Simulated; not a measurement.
# I2Am2O2, HSE06: a self-consistent calculation at fixed positions

Program: an electronic-structure code (development build), plane waves with its own PAW datasets. The cell matches entry 4031506 of the Crystallography Open Database, at 1.046 times its volume per atom.

## Input

Lengths are in Å, energies in eV and positions fractional. Keys for the starting density, mixing and convergence are left out.

```yaml
crystal:
  lattice:
    - [4.07205, 0.0, 0.0]
    - [0.0, 4.07205, 0.0]
    - [0.0, 0.0, 9.34409]
  atoms:
    - { symbol: I, position: [0.25, 0.25, 0.649], spin: 0.0 }
    - { symbol: I, position: [0.75, 0.75, 0.351], spin: 0.0 }
    - { symbol: Am, position: [0.25, 0.25, 0.206], spin: 6.0 }
    - { symbol: Am, position: [0.75, 0.75, 0.794], spin: 6.0 }
    - { symbol: O, position: [0.75, 0.25, 0.0], spin: 0.0 }
    - { symbol: O, position: [0.25, 0.75, 0.0], spin: 0.0 }
kpoints:
  mp_grid: { grid: [5, 5, 2], shift: [0, 0, 0] }
magnetization:
  spin_polarized: true
scf:
  occupations: { method: fermi_dirac, width: 0.0126 }
hamiltonian:
  pseudopotentials: { kind: paw }
  xc: hse06
basis:
  ecutwfc: 420
```

## Result

- Free energy: -47398.8804 eV per cell, -7899.8134 eV per atom (its zero depends on the PAW datasets)
- Energy extrapolated to zero smearing: -47398.8804 eV per cell
- Valence electrons: 80
- k-points at the start of the run: 12
- Spin: collinear
- Total spin moment of the cell: about 12.0 μB

Electrons near each atom are the smooth valence density's integral over a sphere (radii in Å: I 1.40, Am 1.40, O 0.95). The spheres may overlap, only waves up to 11 Å⁻¹ are summed, and the values aren't ionic charges. The spin moments are the program's own, from other spheres that don't overlap.

| Atom | Electrons | Spin moment, μB |
|---|---|---|
| I 1 | 15.22 | -0.03 |
| I 2 | 15.22 | -0.03 |
| Am 3 | 14.33 | 6.34 |
| Am 4 | 14.33 | 6.34 |
| O 5 | 5.38 | -0.82 |
| O 6 | 5.38 | -0.82 |

Long-wave Fourier components of the smooth valence density, as the integral over the cell of the density times exp(-iG·r), in electrons:

| h k l | d, Å | Re | Im |
|---|---|---|---|
| 0 0 1 | 9.344 | 1.40 | 0.00 |
| 0 0 2 | 4.672 | -18.2 | 0.00 |
| 0 1 1 | 3.733 | -1.29 | 0.00 |
| 0 1 -1 | 3.733 | 1.29 | 0.00 |
| 1 0 1 | 3.733 | -1.29 | 0.00 |
| 1 0 -1 | 3.733 | 1.29 | 0.00 |
| 0 0 3 | 3.115 | 15.6 | 0.00 |
| 0 1 2 | 3.070 | -29.1 | 0.00 |
| 0 1 -2 | 3.070 | 29.1 | 0.00 |
| 1 0 2 | 3.070 | -29.1 | 0.00 |
| 1 0 -2 | 3.070 | 29.1 | 0.00 |
| 1 1 0 | 2.879 | -27.6 | 0.00 |
| 1 -1 0 | 2.879 | 27.6 | 0.00 |
| 1 1 1 | 2.752 | 15.1 | 0.00 |

This state isn't known to be the ground state. An open f shell has many self-consistent states, and a run often ends in a higher one.
